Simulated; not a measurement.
# O6Sr2CuTe, a composed functional: a self-consistent calculation at fixed positions

Program: an electronic-structure code (development build), plane waves with its own PAW datasets. The cell is a slab in vacuum. It was generated, and needn't be a real material.

## Input

Lengths are in Å, energies in eV and positions fractional. Keys for the starting density, mixing and convergence are left out.

```yaml
crystal:
  lattice:
    - [5.574264, 0.0, 0.0]
    - [-2.512083, -4.658632, 0.0]
    - [0.0, 0.0, 20.71887073]
  atoms:
    - { symbol: O, position: [0.971966, 0.478619, 0.52482661], spin: 0.0 }
    - { symbol: O, position: [0.974796, 0.974076, 0.5453034], spin: 0.0 }
    - { symbol: O, position: [0.656626, 0.75228, 0.44346147], spin: 0.0 }
    - { symbol: O, position: [0.635898, 0.254157, 0.41025402], spin: 0.0 }
    - { symbol: O, position: [0.449465, 0.939478, 0.53987073], spin: 0.0 }
    - { symbol: O, position: [0.271648, 0.323121, 0.4194769], spin: 0.0 }
    - { symbol: Sr, position: [0.21488, 0.84071, 0.4223014], spin: 0.0 }
    - { symbol: Sr, position: [0.493392, 0.460273, 0.53499317], spin: 0.0 }
    - { symbol: Cu, position: [0.810781, 0.116757, 0.48132199], spin: 1.0 }
    - { symbol: Te, position: [0.103185, 0.761492, 0.58974598], spin: 0.0 }
kpoints:
  mp_grid: { grid: [4, 4, 1], shift: [0.0, 0.0, 0.0] }
magnetization:
  spin_polarized: true
scf:
  occupations: { method: fermi_dirac }
hamiltonian:
  pseudopotentials: { kind: paw }
  xc: { exchange: { rpbe: 0.71, b88: 0.29 }, correlation: pbe }
efield:
  axis: 3
  dipole_correction: true
  amplitude: 0.031
basis:
  ecutwfc: 420
```

## Result

- Free energy: -24139.3958 eV per cell, -2413.9396 eV per atom (its zero depends on the PAW datasets)
- Energy extrapolated to zero smearing: -24139.3339 eV per cell
- Valence electrons: 91
- k-points at the start of the run: 10
- Spin: collinear
- Total spin moment of the cell: about 1.0 μB

Electrons near each atom are the smooth valence density's integral over a sphere (radii in Å: O 0.95, Sr 1.40, Cu 1.40, Te 1.40). The spheres may overlap, only waves up to 11 Å⁻¹ are summed, and the values aren't ionic charges. The spin moments are the program's own, from other spheres that don't overlap.

| Atom | Electrons | Spin moment, μB |
|---|---|---|
| O 1 | 5.77 | 0.00 |
| O 2 | 5.76 | 0.00 |
| O 3 | 5.51 | 0.13 |
| O 4 | 5.39 | 0.29 |
| O 5 | 5.66 | 0.00 |
| O 6 | 5.37 | 0.57 |
| Sr 7 | 8.08 | 0.00 |
| Sr 8 | 8.14 | 0.00 |
| Cu 9 | 19.11 | -0.06 |
| Te 10 | 14.81 | 0.00 |

Long-wave Fourier components of the smooth valence density, as its integral over the cell times exp(-iG·r), in electrons:

| h k l | d, Å | Re | Im |
|---|---|---|---|
| 0 0 1 | 20.719 | -83.6 | -0.44 |
| 0 0 2 | 10.359 | 63.8 | 0.89 |
| 0 0 3 | 6.906 | -38.0 | -1.12 |
| 0 0 4 | 5.180 | 13.7 | 0.76 |
| 1 0 0 | 4.906 | 8.89 | 4.44 |
| 1 0 1 | 4.774 | -4.02 | 0.73 |
| 1 0 -1 | 4.774 | -11.9 | -12.9 |
| 0 1 0 | 4.659 | 12.9 | 2.40 |
| 1 -1 0 | 4.658 | -10.3 | 0.41 |
| 0 1 1 | 4.545 | -21.2 | -1.82 |
| 0 1 -1 | 4.545 | -3.56 | -0.02 |
| 1 -1 1 | 4.545 | 14.3 | -4.60 |
| 1 -1 -1 | 4.545 | 3.78 | -0.80 |
| 1 0 2 | 4.434 | -1.34 | -0.73 |

This state isn't known to be the ground state.
